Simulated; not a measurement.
# S4CdAl2, PBEsol with spin-orbit coupling: a self-consistent calculation at fixed positions

Program: an electronic-structure code (development build), plane waves with its own PAW datasets. The cell is strained, with displaced atoms. It was generated, and needn't be a real material.

## Input

Lengths are in Å, energies in eV and positions fractional. Keys for the starting density, mixing and convergence are left out.

```yaml
crystal:
  lattice:
    - [0.026211, 5.716847, 0.003752]
    - [5.597602, 0.026211, 0.081964]
    - [2.735894, 2.868049, -5.089652]
  atoms:
    - { symbol: S, position: [0.380751, 0.399952, 0.737186] }
    - { symbol: S, position: [0.620651, 0.126006, 0.266243] }
    - { symbol: S, position: [0.919935, 0.898327, 0.734255] }
    - { symbol: S, position: [0.150268, 0.64501, 0.251198] }
    - { symbol: Cd, position: [0.503462, 0.488043, 0.989375] }
    - { symbol: Al, position: [0.714926, 0.273735, 0.473028] }
    - { symbol: Al, position: [0.981751, 0.977233, 0.0251] }
kpoints:
  mp_grid: { grid: [4, 4, 4], shift: [0.0, 0.0, 0.0] }
magnetization:
  noncollinear: true
  spin_orbit: true
scf:
  occupations: { method: fermi_dirac }
hamiltonian:
  pseudopotentials: { kind: paw_fr }
  xc: pbesol
basis:
  ecutwfc: 420
```

## Result

- Free energy: -12780.2048 eV per cell, -1825.7435 eV per atom (its zero depends on the PAW datasets)
- Energy extrapolated to zero smearing: -12780.2048 eV per cell
- Valence electrons: 50
- k-points at the start of the run: 36
- Spin: spinor wavefunctions, with every site's spin moment under 0.01 μB

Electrons near each atom are the smooth valence density's integral over a sphere (radii in Å: S 1.32, Cd 1.40, Al 1.40). The spheres may overlap, only waves up to 11 Å⁻¹ are summed, and the values aren't ionic charges.

| Atom | Electrons |
|---|---|
| S 1 | 5.44 |
| S 2 | 5.52 |
| S 3 | 5.26 |
| S 4 | 5.30 |
| Cd 5 | 19.00 |
| Al 6 | 2.26 |
| Al 7 | 2.11 |

Long-wave Fourier components of the smooth valence density, as its integral over the cell times exp(-iG·r), in electrons:

| h k l | d, Å | Re | Im |
|---|---|---|---|
| 0 0 1 | 5.131 | 15.7 | 0.74 |
| 1 0 0 | 4.996 | -15.7 | 0.51 |
| 1 0 1 | 4.992 | -14.4 | -1.17 |
| 0 1 0 | 4.975 | -15.2 | -2.07 |
| 0 1 1 | 4.853 | -15.2 | -1.10 |
| 1 1 1 | 4.017 | 15.5 | 2.02 |
| 1 -1 0 | 3.981 | 15.4 | -2.03 |
| 1 1 0 | 3.197 | 17.6 | 12.3 |
| 1 -1 1 | 3.176 | 14.8 | 11.3 |
| 1 1 2 | 3.130 | 12.3 | -8.37 |
| 1 -1 -1 | 3.115 | 14.3 | -13.3 |
| 0 1 -1 | 2.958 | -13.2 | 0.78 |
| 1 0 -1 | 2.937 | -12.9 | 0.18 |
| 1 0 2 | 2.934 | -13.5 | -1.00 |

This state isn't known to be the ground state.
